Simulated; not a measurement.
# Na2O4H2, r2SCAN: a self-consistent calculation at fixed positions

Program: an electronic-structure code (development build), plane waves with its own PAW datasets. The cell is a crystal's, with a point defect. It was generated, and needn't be a real material.

## Input

Lengths are in Å, energies in eV and positions fractional. Keys for the starting density, mixing and convergence are left out.

```yaml
crystal:
  lattice:
    - [3.467869, 0.098002, -0.007774]
    - [1.590878, -5.028002, -0.006841]
    - [0.011345, -0.002953, -5.08335]
  atoms:
    - { symbol: Na, position: [0.336761, 0.369134, 0.756307] }
    - { symbol: O, position: [0.707591, 0.611949, 0.293273] }
    - { symbol: H, position: [0.99635, 0.054508, 0.736624] }
    - { symbol: H, position: [0.02172, 0.954491, 0.240272] }
    - { symbol: O, position: [0.175614, 0.787417, 0.960119] }
    - { symbol: Na, position: [0.886681, 0.228089, 0.480684] }
    - { symbol: O, position: [0.906459, 0.249718, 0.996233] }
    - { symbol: O, position: [0.131907, 0.775879, 0.510405] }
kpoints:
  mp_grid: { grid: [5, 4, 4], shift: [0.5, 0.5, 0.0] }
magnetization:
  spin_polarized: false
scf:
  occupations: { method: fermi_dirac, width: 0.0403 }
  lower_state_search: "off"
hamiltonian:
  pseudopotentials: { kind: paw }
  xc: r2scan
basis:
  ecutwfc: 500
```

## Result

- Free energy: -5266.8354 eV per cell, -658.3544 eV per atom (its zero depends on the PAW datasets)
- Energy extrapolated to zero smearing: -5266.8282 eV per cell
- Valence electrons: 44
- k-points at the start of the run: 40
- Spin: not polarised

Electrons near each atom are the smooth valence density's integral over a sphere (radii in Å: Na 1.40, O 0.95, H 0.66). The spheres may overlap, only waves up to 11 Å⁻¹ are summed, and the values aren't ionic charges.

| Atom | Electrons |
|---|---|
| Na 1 | 8.52 |
| O 2 | 5.20 |
| H 3 | 0.51 |
| H 4 | 0.42 |
| O 5 | 5.24 |
| Na 6 | 8.70 |
| O 7 | 5.40 |
| O 8 | 5.29 |

Long-wave Fourier components of the smooth valence density, as the integral over the cell of the density times exp(-iG·r), in electrons:

| h k l | d, Å | Re | Im |
|---|---|---|---|
| 0 0 1 | 5.083 | -3.30 | 3.49 |
| 0 1 0 | 5.071 | -4.78 | -4.67 |
| 0 1 1 | 3.592 | 6.51 | -0.34 |
| 0 1 -1 | 3.588 | -6.16 | 1.80 |
| 1 0 0 | 3.336 | 10.7 | -1.82 |
| 1 1 0 | 3.223 | 13.2 | -2.55 |
| 1 0 1 | 2.794 | 8.52 | -5.81 |
| 1 0 -1 | 2.784 | -13.1 | -1.59 |
| 1 1 1 | 2.728 | -12.1 | 1.39 |
| 1 1 -1 | 2.716 | 8.35 | 0.19 |
| 0 0 2 | 2.542 | 6.77 | 5.37 |
| 0 2 0 | 2.535 | -16.0 | 3.73 |
| 1 -1 0 | 2.490 | -0.71 | 2.16 |
| 1 2 0 | 2.354 | 1.46 | -1.73 |

This state isn't known to be the ground state.
